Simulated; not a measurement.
# Tl4Hf2B6, r2SCAN: a self-consistent calculation at fixed positions

Program: an electronic-structure code (development build), plane waves with its own PAW datasets. The cell is a known structure type with other elements put in, at an estimated volume. It was generated, and needn't be a real material.

## Input

Lengths are in Å, energies in eV and positions fractional. Keys for the starting density, mixing and convergence are left out.

```yaml
crystal:
  lattice:
    - [7.106225, 0.0, 0.0]
    - [0.0, 3.382307, 0.0]
    - [-1.197864, 0.0, 9.179156]
  atoms:
    - { symbol: Tl, position: [0.06445, 0.25, 0.65805] }
    - { symbol: Tl, position: [0.93555, 0.75, 0.34195] }
    - { symbol: Tl, position: [0.74973, 0.25, 0.00293] }
    - { symbol: Tl, position: [0.25027, 0.75, 0.99707] }
    - { symbol: Hf, position: [0.4096, 0.25, 0.33423] }
    - { symbol: Hf, position: [0.5904, 0.75, 0.66577] }
    - { symbol: B, position: [0.13036, 0.25, 0.19044] }
    - { symbol: B, position: [0.86964, 0.75, 0.80956] }
    - { symbol: B, position: [0.45271, 0.25, 0.78917] }
    - { symbol: B, position: [0.54729, 0.75, 0.21083] }
    - { symbol: B, position: [0.69076, 0.25, 0.51355] }
    - { symbol: B, position: [0.30924, 0.75, 0.48645] }
kpoints:
  mp_grid: { grid: [3, 5, 2], shift: [0.0, 0.0, 0.5] }
magnetization:
  spin_polarized: false
scf:
  occupations: { method: fermi_dirac, width: 0.0354 }
  lower_state_search: "off"
hamiltonian:
  pseudopotentials: { kind: paw }
  xc: r2scan
basis:
  ecutwfc: 500
```

## Result

- Free energy: -78224.9216 eV per cell, -6518.7435 eV per atom (its zero depends on the PAW datasets)
- Energy extrapolated to zero smearing: -78224.9071 eV per cell
- Valence electrons: 122
- k-points at the start of the run: 9
- Spin: not polarised

Electrons near each atom are the smooth valence density's integral over a sphere (radii in Å: Tl 1.40, Hf 1.40, B 1.15). The spheres may overlap, only waves up to 11 Å⁻¹ are summed, and the values aren't ionic charges.

| Atom | Electrons |
|---|---|
| Tl 1 | 11.26 |
| Tl 2 | 11.26 |
| Tl 3 | 11.23 |
| Tl 4 | 11.23 |
| Hf 5 | 24.29 |
| Hf 6 | 24.29 |
| B 7 | 2.41 |
| B 8 | 2.41 |
| B 9 | 2.44 |
| B 10 | 2.44 |
| B 11 | 2.52 |
| B 12 | 2.52 |

Long-wave Fourier components of the smooth valence density, as its integral over the cell times exp(-iG·r), in electrons:

| h k l | d, Å | Re | Im |
|---|---|---|---|
| 0 0 1 | 9.179 | -16.2 | 0.00 |
| 1 0 0 | 7.046 | -22.7 | 0.00 |
| 1 0 -1 | 5.975 | 26.9 | 0.00 |
| 1 0 1 | 5.270 | -5.27 | 0.00 |
| 0 0 2 | 4.590 | -12.2 | 0.00 |
| 1 0 -2 | 4.096 | -2.52 | 0.00 |
| 1 0 2 | 3.637 | 22.2 | 0.00 |
| 2 0 0 | 3.523 | 11.2 | 0.00 |
| 2 0 -1 | 3.442 | -61.5 | 0.00 |
| 0 1 1 | 3.174 | -18.8 | 0.00 |
| 0 1 -1 | 3.174 | 18.8 | 0.00 |
| 2 0 1 | 3.155 | 7.93 | 0.00 |
| 0 0 3 | 3.060 | 56.5 | 0.00 |
| 1 1 0 | 3.049 | -10.6 | 0.00 |

This state isn't known to be the ground state.
